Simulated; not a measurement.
# HfV4, r2SCAN: a self-consistent calculation at fixed positions

Program: an electronic-structure code (development build), plane waves with its own PAW datasets. The cell is a crystal's, with a point defect. It was generated, and needn't be a real material.

## Input

Lengths are in Å, energies in eV and positions fractional. Keys for the starting density, mixing and convergence are left out.

```yaml
crystal:
  lattice:
    - [-0.065136, 3.585993, 3.77018]
    - [3.77756, -0.010386, 3.715429]
    - [3.874383, 3.628065, -0.107208]
  atoms:
    - { symbol: Hf, position: [0.946484, 0.077848, 0.970893] }
    - { symbol: V, position: [0.644064, 0.597903, 0.664361] }
    - { symbol: V, position: [0.144748, 0.551192, 0.663534] }
    - { symbol: V, position: [0.680724, 0.597268, 0.100884] }
    - { symbol: V, position: [0.606472, 0.119182, 0.699999] }
kpoints:
  mp_grid: { grid: [4, 4, 4], shift: [0.0, 0.0, 0.5] }
magnetization:
  spin_polarized: false
scf:
  occupations: { method: gaussian, width: 0.0812 }
  lower_state_search: "off"
hamiltonian:
  pseudopotentials: { kind: paw }
  xc: r2scan
basis:
  ecutwfc: 500
```

## Result

- Free energy: -27394.9753 eV per cell, -5478.9951 eV per atom (its zero depends on the PAW datasets)
- Energy extrapolated to zero smearing: -27394.9620 eV per cell
- Valence electrons: 78
- k-points at the start of the run: 32
- Spin: not polarised

Electrons near each atom are the smooth valence density's integral over a sphere (radii in Å: Hf 1.40, V 1.40). The spheres may overlap, only waves up to 11 Å⁻¹ are summed, and the values aren't ionic charges.

| Atom | Electrons |
|---|---|
| Hf 1 | 24.08 |
| V 2 | 12.40 |
| V 3 | 12.30 |
| V 4 | 12.27 |
| V 5 | 12.35 |

Long-wave Fourier components of the smooth valence density, as its integral over the cell times exp(-iG·r), in electrons:

| h k l | d, Å | Re | Im |
|---|---|---|---|
| 0 0 1 | 4.423 | 15.5 | 25.5 |
| 1 0 0 | 4.356 | 7.40 | 22.7 |
| 0 1 0 | 4.281 | -0.61 | -2.05 |
| 1 1 1 | 4.264 | 6.38 | -13.2 |
| 0 1 1 | 3.856 | 21.3 | -7.24 |
| 1 1 0 | 3.794 | 13.5 | -3.59 |
| 1 0 1 | 3.612 | 15.1 | 10.1 |
| 1 0 -1 | 2.763 | 16.1 | 10.7 |
| 1 2 1 | 2.649 | 13.4 | 0.41 |
| 1 1 2 | 2.647 | 14.2 | -0.90 |
| 0 1 -1 | 2.634 | 10.9 | -5.48 |
| 1 -1 0 | 2.626 | 10.8 | 9.14 |
| 2 1 1 | 2.598 | 14.5 | 3.89 |
| 0 1 2 | 2.343 | 20.4 | 13.2 |

This state isn't known to be the ground state.
